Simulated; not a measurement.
# Sn4Ce2Dy2, PBE: a self-consistent calculation at fixed positions

Program: an electronic-structure code (development build), plane waves with its own PAW datasets. The cell is a known structure type with other elements put in, then strained and with its atoms displaced. It was generated, and needn't be a real material.

## Input

Lengths are in Å, energies in eV and positions fractional. Keys for the starting density, mixing and convergence are left out.

```yaml
crystal:
  lattice:
    - [4.704858, 0.015262, 0.007704]
    - [2.321411, -9.467954, 0.024825]
    - [-0.00784, 0.010503, -4.742001]
  atoms:
    - { symbol: Sn, position: [0.448999, 0.07866, 0.777182] }
    - { symbol: Sn, position: [0.510761, 0.921435, 0.249206] }
    - { symbol: Ce, position: [0.069759, 0.789604, 0.777329] }
    - { symbol: Ce, position: [0.934014, 0.188796, 0.215015] }
    - { symbol: Sn, position: [0.68761, 0.504373, 0.730996] }
    - { symbol: Sn, position: [0.21181, 0.504187, 0.276873] }
    - { symbol: Dy, position: [0.285094, 0.343936, 0.745273] }
    - { symbol: Dy, position: [0.655838, 0.640386, 0.268653] }
kpoints:
  mp_grid: { grid: [4, 2, 4], shift: [0.5, 0.0, 0.0] }
magnetization:
  spin_polarized: false
scf:
  occupations: { method: fermi_dirac }
  lower_state_search: "off"
hamiltonian:
  pseudopotentials: { kind: paw }
  xc: pbe
basis:
  ecutwfc: 420
```

## Result

- Free energy: -58451.1804 eV per cell, -7306.3975 eV per atom (its zero depends on the PAW datasets)
- Energy extrapolated to zero smearing: -58450.2384 eV per cell
- Valence electrons: 120
- k-points at the start of the run: 16
- Spin: not polarised

Electrons near each atom are the smooth valence density's integral over a sphere (radii in Å: Sn 1.40, Ce 1.40, Dy 1.40). The spheres may overlap, only waves up to 11 Å⁻¹ are summed, and the values aren't ionic charges.

| Atom | Electrons |
|---|---|
| Sn 1 | 12.54 |
| Sn 2 | 12.48 |
| Ce 3 | 9.26 |
| Ce 4 | 9.29 |
| Sn 5 | 12.62 |
| Sn 6 | 12.62 |
| Dy 7 | 18.35 |
| Dy 8 | 18.43 |

Long-wave Fourier components of the smooth valence density, as its integral over the cell times exp(-iG·r), in electrons:

| h k l | d, Å | Re | Im |
|---|---|---|---|
| 0 1 0 | 9.475 | -19.0 | 0.05 |
| 0 0 1 | 4.742 | -0.52 | 0.08 |
| 0 2 0 | 4.738 | 12.2 | -3.86 |
| 1 0 0 | 4.573 | -21.2 | -5.69 |
| 1 1 0 | 4.559 | -24.3 | -5.32 |
| 0 1 -1 | 4.248 | -14.5 | -2.28 |
| 0 1 1 | 4.233 | 28.3 | -2.12 |
| 1 -1 0 | 3.785 | 13.4 | 2.55 |
| 1 2 0 | 3.761 | 6.90 | 5.31 |
| 0 2 -1 | 3.359 | 14.2 | 3.26 |
| 0 2 1 | 3.344 | -20.1 | -3.82 |
| 1 0 -1 | 3.295 | -13.9 | -0.49 |
| 1 1 -1 | 3.294 | 19.2 | 2.28 |
| 1 0 1 | 3.288 | 16.7 | -1.23 |

This state isn't known to be the ground state.
